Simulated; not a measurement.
# Yb4H8As, r2SCAN: a self-consistent calculation at fixed positions

Program: an electronic-structure code (development build), plane waves with its own PAW datasets. The cell is a crystal's, with a point defect. It was generated, and needn't be a real material.

## Input

Lengths are in Å, energies in eV and positions fractional. Keys for the starting density, mixing and convergence are left out.

```yaml
crystal:
  lattice:
    - [7.200608, 0.00329, -0.001521]
    - [0.002856, 6.256627, 0.003483]
    - [-0.000801, 0.002113, 3.793785]
  atoms:
    - { symbol: Yb, position: [0.011157, 0.239749, 0.247693] }
    - { symbol: Yb, position: [0.979238, 0.758067, 0.755933] }
    - { symbol: Yb, position: [0.503835, 0.254251, 0.745506] }
    - { symbol: Yb, position: [0.48833, 0.738623, 0.255984] }
    - { symbol: H, position: [0.429116, 0.235275, 0.255852] }
    - { symbol: H, position: [0.572095, 0.762038, 0.746507] }
    - { symbol: H, position: [0.934713, 0.252385, 0.741546] }
    - { symbol: H, position: [0.071401, 0.741644, 0.245717] }
    - { symbol: H, position: [0.740961, 0.006208, 0.249596] }
    - { symbol: H, position: [0.263728, 0.991698, 0.741033] }
    - { symbol: H, position: [0.242233, 0.495752, 0.75121] }
    - { symbol: H, position: [0.753205, 0.501121, 0.251446] }
    - { symbol: As, position: [0.23333, 0.516907, 0.069052] }
kpoints:
  mp_grid: { grid: [3, 3, 5], shift: [0.0, 0.0, 0.5] }
magnetization:
  spin_polarized: false
scf:
  occupations: { method: fermi_dirac }
  lower_state_search: standard
hamiltonian:
  pseudopotentials: { kind: paw }
  xc: r2scan
total_charge: 2
basis:
  ecutwfc: 500
```

## Result

- Free energy: -60235.8103 eV per cell, -4633.5239 eV per atom (its zero depends on the PAW datasets)
- Energy extrapolated to zero smearing: -60235.5137 eV per cell
- Valence electrons: 117
- k-points at the start of the run: 23
- Spin: not polarised

Electrons near each atom are the smooth valence density's integral over a sphere (radii in Å: Yb 1.40, H 0.66, As 1.40). The spheres may overlap, only waves up to 11 Å⁻¹ are summed, and the values aren't ionic charges.

| Atom | Electrons |
|---|---|
| Yb 1 | 22.02 |
| Yb 2 | 21.91 |
| Yb 3 | 21.88 |
| Yb 4 | 22.04 |
| H 5 | 0.70 |
| H 6 | 0.70 |
| H 7 | 0.71 |
| H 8 | 0.69 |
| H 9 | 0.58 |
| H 10 | 0.59 |
| H 11 | 1.00 |
| H 12 | 0.59 |
| As 13 | 15.00 |

Long-wave Fourier components of the smooth valence density, as its integral over the cell times exp(-iG·r), in electrons:

| h k l | d, Å | Re | Im |
|---|---|---|---|
| 1 0 0 | 7.201 | 1.19 | -13.4 |
| 0 1 0 | 6.257 | -12.9 | 1.37 |
| 1 1 0 | 4.725 | 1.81 | 12.4 |
| 1 -1 0 | 4.721 | 3.25 | 12.5 |
| 0 0 1 | 3.794 | 10.3 | -5.03 |
| 2 0 0 | 3.600 | 59.0 | 1.59 |
| 1 0 -1 | 3.357 | 11.1 | -9.24 |
| 1 0 1 | 3.356 | -4.88 | -10.4 |
| 0 1 1 | 3.246 | -9.35 | 6.52 |
| 0 1 -1 | 3.242 | -10.1 | -3.82 |
| 0 2 0 | 3.128 | -56.9 | -4.18 |
| 2 1 0 | 3.122 | 3.03 | 0.42 |
| 2 -1 0 | 3.119 | 17.5 | 3.93 |
| 1 1 1 | 2.959 | -57.6 | 7.06 |

This state isn't known to be the ground state.
